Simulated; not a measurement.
# SiF6N2, a composed functional: a self-consistent calculation at fixed positions

Program: an electronic-structure code (development build), plane waves with its own PAW datasets. The cell is disordered. It was generated, and needn't be a real material.

## Input

Lengths are in Å, energies in eV and positions fractional. Keys for the starting density, mixing and convergence are left out.

```yaml
crystal:
  lattice:
    - [3.894836, -0.219065, -0.94939]
    - [-0.327497, 5.980721, -0.1984]
    - [-0.456638, 0.160278, 6.317517]
  atoms:
    - { symbol: Si, position: [0.384145, 0.603155, 0.837412] }
    - { symbol: F, position: [0.361875, 0.062875, 0.754827] }
    - { symbol: F, position: [0.829861, 0.876512, 0.690428] }
    - { symbol: F, position: [0.682662, 0.631434, 0.32083] }
    - { symbol: F, position: [0.663273, 0.162177, 0.460276] }
    - { symbol: F, position: [0.388325, 0.22827, 0.096909] }
    - { symbol: F, position: [0.858949, 0.284521, 0.834012] }
    - { symbol: "N", position: [0.160768, 0.385296, 0.38434] }
    - { symbol: "N", position: [0.932077, 0.932112, 0.125587] }
kpoints:
  mp_grid: { grid: [5, 3, 3], shift: [0.0, 0.5, 0.5] }
magnetization:
  spin_polarized: false
scf:
  occupations: { method: fermi_dirac }
  lower_state_search: "off"
hamiltonian:
  pseudopotentials: { kind: paw }
  xc:
    exchange: { pbe: { weight: 1.0, kappa: 1.298, mu: 0.2641 } }
    correlation: pbe
basis:
  ecutwfc: 420
```

## Result

- Free energy: -6281.0010 eV per cell, -697.8890 eV per atom (its zero depends on the PAW datasets)
- Energy extrapolated to zero smearing: -6280.7244 eV per cell
- Valence electrons: 56
- k-points at the start of the run: 23
- Spin: not polarised

Electrons near each atom are the smooth valence density's integral over a sphere (radii in Å: Si 1.40, F 0.96, N 1.02). The spheres may overlap, only waves up to 11 Å⁻¹ are summed, and the values aren't ionic charges.

| Atom | Electrons |
|---|---|
| Si 1 | 2.13 |
| F 2 | 6.39 |
| F 3 | 6.44 |
| F 4 | 6.43 |
| F 5 | 6.36 |
| F 6 | 6.39 |
| F 7 | 6.44 |
| N 8 | 3.88 |
| N 9 | 3.90 |

Long-wave Fourier components of the smooth valence density, as its integral over the cell times exp(-iG·r), in electrons:

| h k l | d, Å | Re | Im |
|---|---|---|---|
| 0 0 1 | 6.026 | -1.63 | 3.20 |
| 0 1 0 | 5.959 | 8.03 | -11.2 |
| 0 1 -1 | 4.316 | -0.28 | -12.6 |
| 0 1 1 | 4.162 | 2.65 | 6.30 |
| 1 0 0 | 3.799 | -3.10 | 9.60 |
| 1 0 -1 | 3.784 | 1.92 | -10.4 |
| 1 -1 0 | 3.369 | 5.52 | -3.38 |
| 1 -1 -1 | 3.321 | 4.41 | 4.18 |
| 1 1 -1 | 3.082 | -0.80 | -4.20 |
| 1 1 0 | 3.060 | -6.80 | 5.10 |
| 0 0 2 | 3.013 | -8.86 | 3.71 |
| 0 2 0 | 2.980 | -6.42 | -3.11 |
| 1 0 1 | 2.842 | 0.64 | -2.94 |
| 1 0 -2 | 2.823 | 2.99 | -1.89 |

This state isn't known to be the ground state.
